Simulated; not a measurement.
# Ge6Bi8, r2SCAN: a self-consistent calculation at fixed positions

Program: an electronic-structure code (development build), plane waves with its own PAW datasets. The cell is a slab in vacuum. It was generated, and needn't be a real material.

## Input

Lengths are in Å, energies in eV and positions fractional. Keys for the starting density, mixing and convergence are left out.

```yaml
crystal:
  lattice:
    - [7.465634, 0.0, 0.0]
    - [0.035043, 12.526844, 0.0]
    - [0.0, 0.0, 16.090838]
  atoms:
    - { symbol: Ge, position: [0.540028, 0.386886, 0.132348] }
    - { symbol: Ge, position: [0.035747, 0.504166, 0.121363] }
    - { symbol: Ge, position: [0.39191, 0.775466, 0.151527] }
    - { symbol: Ge, position: [0.88144, 0.144885, 0.181] }
    - { symbol: Ge, position: [0.828517, 0.821539, 0.090988] }
    - { symbol: Ge, position: [0.382753, 0.091284, 0.104691] }
    - { symbol: Bi, position: [0.181992, 0.283976, 0.120268] }
    - { symbol: Bi, position: [0.706851, 0.211615, 0.033586] }
    - { symbol: Bi, position: [0.533042, 0.893172, 0.020144] }
    - { symbol: Bi, position: [0.161748, 0.963403, 0.211396] }
    - { symbol: Bi, position: [0.20106, 0.725029, 0.024357] }
    - { symbol: Bi, position: [0.020842, 0.038223, 0.02294] }
    - { symbol: Bi, position: [0.670718, 0.962525, 0.202372] }
    - { symbol: Bi, position: [0.695538, 0.629749, 0.139217] }
kpoints:
  mp_grid: { grid: [3, 2, 1], shift: [0.5, 0.0, 0.0] }
magnetization:
  spin_polarized: false
scf:
  occupations: { method: fermi_dirac, width: 0.1169 }
  lower_state_search: "off"
hamiltonian:
  pseudopotentials: { kind: paw }
  xc: r2scan
basis:
  ecutwfc: 500
```

## Result

- Free energy: -125095.3718 eV per cell, -8935.3837 eV per atom (its zero depends on the PAW datasets)
- Energy extrapolated to zero smearing: -125095.1460 eV per cell
- Valence electrons: 204
- k-points at the start of the run: 4
- Spin: not polarised

Electrons near each atom are the smooth valence density's integral over a sphere (radii in Å: Ge 1.40, Bi 1.40). The spheres may overlap, only waves up to 11 Å⁻¹ are summed, and the values aren't ionic charges.

| Atom | Electrons |
|---|---|
| Ge 1 | 12.45 |
| Ge 2 | 12.43 |
| Ge 3 | 12.86 |
| Ge 4 | 12.73 |
| Ge 5 | 12.86 |
| Ge 6 | 12.71 |
| Bi 7 | 12.76 |
| Bi 8 | 12.77 |
| Bi 9 | 12.89 |
| Bi 10 | 12.74 |
| Bi 11 | 12.81 |
| Bi 12 | 12.74 |
| Bi 13 | 12.81 |
| Bi 14 | 12.78 |

Long-wave Fourier components of the smooth valence density, as its integral over the cell times exp(-iG·r), in electrons:

| h k l | d, Å | Re | Im |
|---|---|---|---|
| 0 0 1 | 16.091 | 141 | -118 |
| 0 1 0 | 12.527 | 45.2 | 7.83 |
| 0 1 1 | 9.885 | 27.9 | -16.9 |
| 0 1 -1 | 9.885 | 24.7 | 29.0 |
| 0 0 2 | 8.045 | 21.9 | -131 |
| 1 0 0 | 7.466 | -1.63 | 5.61 |
| 1 0 1 | 6.772 | 2.82 | 4.10 |
| 1 0 -1 | 6.772 | -6.87 | 1.19 |
| 0 1 2 | 6.769 | 1.85 | -5.16 |
| 0 1 -2 | 6.769 | 2.54 | 13.6 |
| 1 1 0 | 6.421 | 3.06 | -8.15 |
| 1 -1 0 | 6.405 | -4.42 | 12.0 |
| 0 2 0 | 6.263 | -2.29 | 2.53 |
| 1 1 1 | 5.964 | -8.70 | 2.06 |

This state isn't known to be the ground state.
